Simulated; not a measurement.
# Ge8Nd4Li4, PBE: a self-consistent calculation at fixed positions

Program: an electronic-structure code (development build), plane waves with its own PAW datasets. The cell is strained, with displaced atoms. It was generated, and needn't be a real material.

## Input

Lengths are in Å, energies in eV and positions fractional. Keys for the starting density, mixing and convergence are left out.

```yaml
crystal:
  lattice:
    - [7.829779, -0.020226, -0.055461]
    - [-0.010242, 4.05765, -0.017683]
    - [-0.075946, -0.047818, 10.987121]
  atoms:
    - { symbol: Ge, position: [0.219761, 0.242466, 0.072202] }
    - { symbol: Ge, position: [0.288419, 0.783711, 0.575986] }
    - { symbol: Ge, position: [0.744243, 0.225978, 0.412615] }
    - { symbol: Ge, position: [0.732881, 0.732089, 0.916763] }
    - { symbol: Ge, position: [0.171995, 0.232744, 0.706242] }
    - { symbol: Ge, position: [0.338677, 0.777483, 0.181765] }
    - { symbol: Ge, position: [0.692256, 0.299596, 0.836467] }
    - { symbol: Ge, position: [0.869272, 0.751924, 0.310959] }
    - { symbol: Nd, position: [0.126311, 0.23092, 0.377044] }
    - { symbol: Nd, position: [0.357829, 0.794727, 0.88086] }
    - { symbol: Nd, position: [0.596754, 0.243595, 0.122354] }
    - { symbol: Nd, position: [0.834241, 0.666569, 0.612899] }
    - { symbol: Li, position: [0.505443, 0.251628, 0.621539] }
    - { symbol: Li, position: [0.007776, 0.71582, 0.120837] }
    - { symbol: Li, position: [0.010094, 0.213943, 0.902268] }
    - { symbol: Li, position: [0.490757, 0.789273, 0.404616] }
kpoints:
  mp_grid: { grid: [3, 5, 2], shift: [0.0, 0.0, 0.5] }
magnetization:
  spin_polarized: false
scf:
  occupations: { method: fermi_dirac }
  lower_state_search: "off"
hamiltonian:
  pseudopotentials: { kind: paw }
  xc: pbe
basis:
  ecutwfc: 420
```

## Result

- Free energy: -64502.5884 eV per cell, -4031.4118 eV per atom (its zero depends on the PAW datasets)
- Energy extrapolated to zero smearing: -64501.3139 eV per cell
- Valence electrons: 180
- k-points at the start of the run: 15
- Spin: not polarised

Electrons near each atom are the smooth valence density's integral over a sphere (radii in Å: Ge 1.40, Nd 1.40, Li 1.40). The spheres may overlap, only waves up to 11 Å⁻¹ are summed, and the values aren't ionic charges.

| Atom | Electrons |
|---|---|
| Ge 1 | 13.11 |
| Ge 2 | 12.94 |
| Ge 3 | 13.07 |
| Ge 4 | 13.49 |
| Ge 5 | 12.89 |
| Ge 6 | 13.08 |
| Ge 7 | 13.49 |
| Ge 8 | 13.07 |
| Nd 9 | 11.52 |
| Nd 10 | 11.52 |
| Nd 11 | 11.55 |
| Nd 12 | 11.50 |
| Li 13 | 2.75 |
| Li 14 | 2.87 |
| Li 15 | 2.86 |
| Li 16 | 2.78 |

Long-wave Fourier components of the smooth valence density, as its integral over the cell times exp(-iG·r), in electrons:

| h k l | d, Å | Re | Im |
|---|---|---|---|
| 0 0 1 | 10.986 | 3.90 | -1.03 |
| 1 0 0 | 7.829 | -1.99 | -1.42 |
| 1 0 -1 | 6.418 | -18.6 | 1.16 |
| 1 0 1 | 6.334 | -21.9 | -6.34 |
| 0 0 2 | 5.493 | -1.64 | 5.35 |
| 1 0 -2 | 4.527 | 33.5 | -4.44 |
| 1 0 2 | 4.467 | -44.1 | 8.71 |
| 0 1 0 | 4.058 | 3.20 | -1.33 |
| 2 0 0 | 3.915 | -56.4 | 1.19 |
| 0 1 -1 | 3.817 | -3.41 | 3.34 |
| 0 1 1 | 3.795 | 0.88 | -8.77 |
| 2 0 -1 | 3.704 | -9.95 | 2.77 |
| 2 0 1 | 3.671 | 8.43 | -23.3 |
| 0 0 3 | 3.662 | -2.59 | 2.05 |

This state isn't known to be the ground state.
